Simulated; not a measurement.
# LuH2, r2SCAN: a self-consistent calculation at fixed positions

Program: an electronic-structure code (development build), plane waves with its own PAW datasets. The cell is a known structure type with other elements put in, then strained and with its atoms displaced. It was generated, and needn't be a real material.

## Input

Lengths are in Å, energies in eV and positions fractional. Keys for the starting density, mixing and convergence are left out.

```yaml
crystal:
  lattice:
    - [0.011805, 2.623607, 2.569819]
    - [2.622482, -0.004268, 2.585892]
    - [2.602294, 2.619493, 0.01592]
  atoms:
    - { symbol: Lu, position: [0.055225, 0.057701, 0.961557] }
    - { symbol: H, position: [0.2978, 0.217772, 0.297731] }
    - { symbol: H, position: [0.690013, 0.716858, 0.82161] }
kpoints:
  mp_grid: { grid: [6, 6, 6], shift: [0.0, 0.0, 0.0] }
magnetization:
  spin_polarized: false
scf:
  occupations: { method: cold, width: 0.1047 }
  lower_state_search: "off"
hamiltonian:
  pseudopotentials: { kind: paw }
  xc: r2scan
basis:
  ecutwfc: 500
```

## Result

- Free energy: -14777.2138 eV per cell, -4925.7379 eV per atom (its zero depends on the PAW datasets)
- Energy extrapolated to zero smearing: -14777.2137 eV per cell
- Valence electrons: 27
- k-points at the start of the run: 112
- Spin: not polarised

Electrons near each atom are the smooth valence density's integral over a sphere (radii in Å: Lu 1.40, H 0.66). The spheres may overlap, only waves up to 11 Å⁻¹ are summed, and the values aren't ionic charges.

| Atom | Electrons |
|---|---|
| Lu 1 | 22.89 |
| H 2 | 0.70 |
| H 3 | 0.71 |

Long-wave Fourier components of the smooth valence density, as its integral over the cell times exp(-iG·r), in electrons:

| h k l | d, Å | Re | Im |
|---|---|---|---|
| 0 1 0 | 3.018 | 16.1 | -6.10 |
| 1 1 1 | 3.011 | 15.7 | -7.81 |
| 1 0 0 | 2.993 | 15.6 | -5.82 |
| 0 0 1 | 2.986 | 16.7 | 4.06 |
| 1 0 1 | 2.624 | 14.5 | -1.22 |
| 0 1 1 | 2.606 | 14.3 | -1.67 |
| 1 1 0 | 2.570 | 10.6 | -10.5 |
| 1 -1 0 | 1.852 | 12.4 | 0.05 |
| 1 1 2 | 1.846 | 12.0 | -3.02 |
| 1 2 1 | 1.841 | 8.62 | -8.45 |
| 0 1 -1 | 1.836 | 10.2 | -6.04 |
| 2 1 1 | 1.836 | 8.59 | -8.41 |
| 1 0 -1 | 1.819 | 10.1 | -5.96 |
| 1 -1 1 | 1.581 | 8.90 | 2.45 |

This state isn't known to be the ground state.
